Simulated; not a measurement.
# Si2Fe4, PBE: a self-consistent calculation at fixed positions

Program: an electronic-structure code (development build), plane waves with its own PAW datasets. The cell is a known structure type with other elements put in, at an estimated volume. It was generated, and needn't be a real material.

## Input

Lengths are in Å, energies in eV and positions fractional. Keys for the starting density, mixing and convergence are left out.

```yaml
crystal:
  lattice:
    - [-2.825588, 2.825588, 2.349956]
    - [2.825588, -2.825588, 2.349956]
    - [2.825588, 2.825588, -2.349956]
  atoms:
    - { symbol: Si, position: [0.25, 0.25, 0.0] }
    - { symbol: Si, position: [0.75, 0.75, 0.0] }
    - { symbol: Fe, position: [0.6661, 0.1661, 0.8322] }
    - { symbol: Fe, position: [0.1661, 0.3339, 0.5] }
    - { symbol: Fe, position: [0.3339, 0.8339, 0.1678] }
    - { symbol: Fe, position: [0.8339, 0.6661, 0.5] }
kpoints:
  mp_grid: { grid: [5, 5, 5], shift: [0.5, 0.5, 0.5] }
magnetization:
  spin_polarized: false
scf:
  occupations: { method: fermi_dirac, width: 0.0204 }
  lower_state_search: "off"
hamiltonian:
  pseudopotentials: { kind: paw }
  xc: pbe
basis:
  ecutwfc: 420
```

## Result

- Free energy: -19193.2324 eV per cell, -3198.8721 eV per atom (its zero depends on the PAW datasets)
- Energy extrapolated to zero smearing: -19193.2198 eV per cell
- Valence electrons: 72
- k-points at the start of the run: 18
- Spin: not polarised

Electrons near each atom are the smooth valence density's integral over a sphere (radii in Å: Si 1.40, Fe 1.40). The spheres may overlap, only waves up to 11 Å⁻¹ are summed, and the values aren't ionic charges.

| Atom | Electrons |
|---|---|
| Si 1 | 4.16 |
| Si 2 | 4.16 |
| Fe 3 | 15.81 |
| Fe 4 | 15.81 |
| Fe 5 | 15.81 |
| Fe 6 | 15.81 |

Long-wave Fourier components of the smooth valence density, as its integral over the cell times exp(-iG·r), in electrons:

| h k l | d, Å | Re | Im |
|---|---|---|---|
| 1 -1 0 | 3.996 | -9.29 | 0.00 |
| 0 0 1 | 3.996 | -9.29 | 0.00 |
| 1 -1 -1 | 2.826 | -20.1 | 0.00 |
| 1 -1 1 | 2.826 | -20.1 | 0.00 |
| 1 1 -1 | 2.350 | 37.9 | 0.00 |
| 2 -1 -1 | 2.226 | -27.7 | 0.00 |
| 0 1 1 | 2.226 | 27.7 | 0.00 |
| 0 1 -2 | 2.226 | -27.7 | 0.00 |
| 1 0 -2 | 2.226 | 27.7 | 0.00 |
| 1 -2 0 | 2.226 | -27.7 | 0.00 |
| 1 -2 1 | 2.226 | 27.7 | 0.00 |
| 2 -1 0 | 2.226 | 27.7 | 0.00 |
| 1 0 1 | 2.226 | -27.7 | 0.00 |
| 2 0 -1 | 2.026 | -8.61 | 0.00 |

This state isn't known to be the ground state.
